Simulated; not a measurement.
# O6VSmLaMn, r2SCAN: a self-consistent calculation at fixed positions

Program: an electronic-structure code (development build), plane waves with its own PAW datasets. The cell is a stack of two films. It was generated, and needn't be a real material.

## Input

Lengths are in Å, energies in eV and positions fractional. Keys for the starting density, mixing and convergence are left out.

```yaml
crystal:
  lattice:
    - [3.976632, 0.025781, 0.005548]
    - [-0.025781, -3.89372, 0.019993]
    - [0.011612, -0.041849, 8.220436]
  atoms:
    - { symbol: O, position: [0.713732, 0.381883, 0.358641] }
    - { symbol: O, position: [0.262583, 0.365232, 0.120866] }
    - { symbol: O, position: [0.193359, 0.873132, 0.356651] }
    - { symbol: V, position: [0.270135, 0.347128, 0.365204] }
    - { symbol: Sm, position: [0.764574, 0.893773, 0.112493] }
    - { symbol: La, position: [0.587071, 0.741658, 0.643376] }
    - { symbol: O, position: [0.607117, 0.243017, 0.865587] }
    - { symbol: O, position: [0.070621, 0.238794, 0.630631] }
    - { symbol: O, position: [0.100093, 0.727161, 0.888013] }
    - { symbol: Mn, position: [0.121686, 0.230139, 0.864291] }
kpoints:
  mp_grid: { grid: [5, 5, 3], shift: [0.5, 0.0, 0.0] }
magnetization:
  spin_polarized: false
scf:
  occupations: { method: gaussian, width: 0.254 }
  lower_state_search: standard
hamiltonian:
  pseudopotentials: { kind: paw }
  xc: r2scan
basis:
  ecutwfc: 500
```

## Result

- Free energy: -24759.9893 eV per cell, -2475.9989 eV per atom (its zero depends on the PAW datasets)
- Energy extrapolated to zero smearing: -24759.7806 eV per cell
- Valence electrons: 91
- k-points at the start of the run: 38
- Spin: not polarised

Electrons near each atom are the smooth valence density's integral over a sphere (radii in Å: O 0.95, V 1.40, Sm 1.40, La 1.40, Mn 1.40). The spheres may overlap, only waves up to 11 Å⁻¹ are summed, and the values aren't ionic charges.

| Atom | Electrons |
|---|---|
| O 1 | 5.72 |
| O 2 | 5.63 |
| O 3 | 5.71 |
| V 4 | 13.07 |
| Sm 5 | 13.59 |
| La 6 | 8.07 |
| O 7 | 5.71 |
| O 8 | 5.66 |
| O 9 | 5.71 |
| Mn 10 | 15.31 |

Long-wave Fourier components of the smooth valence density, as its integral over the cell times exp(-iG·r), in electrons:

| h k l | d, Å | Re | Im |
|---|---|---|---|
| 0 0 1 | 8.220 | 7.81 | -1.12 |
| 0 0 2 | 4.110 | -4.61 | 14.9 |
| 1 0 0 | 3.976 | 8.38 | -11.1 |
| 0 1 0 | 3.893 | 0.36 | -16.1 |
| 1 0 1 | 3.584 | 7.64 | 10.1 |
| 1 0 -1 | 3.575 | 5.10 | -1.36 |
| 0 1 1 | 3.533 | 12.3 | 2.15 |
| 0 1 -1 | 3.505 | 2.96 | -1.83 |
| 1 0 2 | 2.862 | 18.6 | 7.45 |
| 1 0 -2 | 2.854 | -17.5 | -3.38 |
| 0 1 2 | 2.841 | 18.1 | -4.05 |
| 0 1 -2 | 2.812 | -15.8 | 10.7 |
| 1 -1 0 | 2.800 | 18.0 | 11.0 |
| 1 1 0 | 2.764 | -10.1 | 3.24 |

This state isn't known to be the ground state.
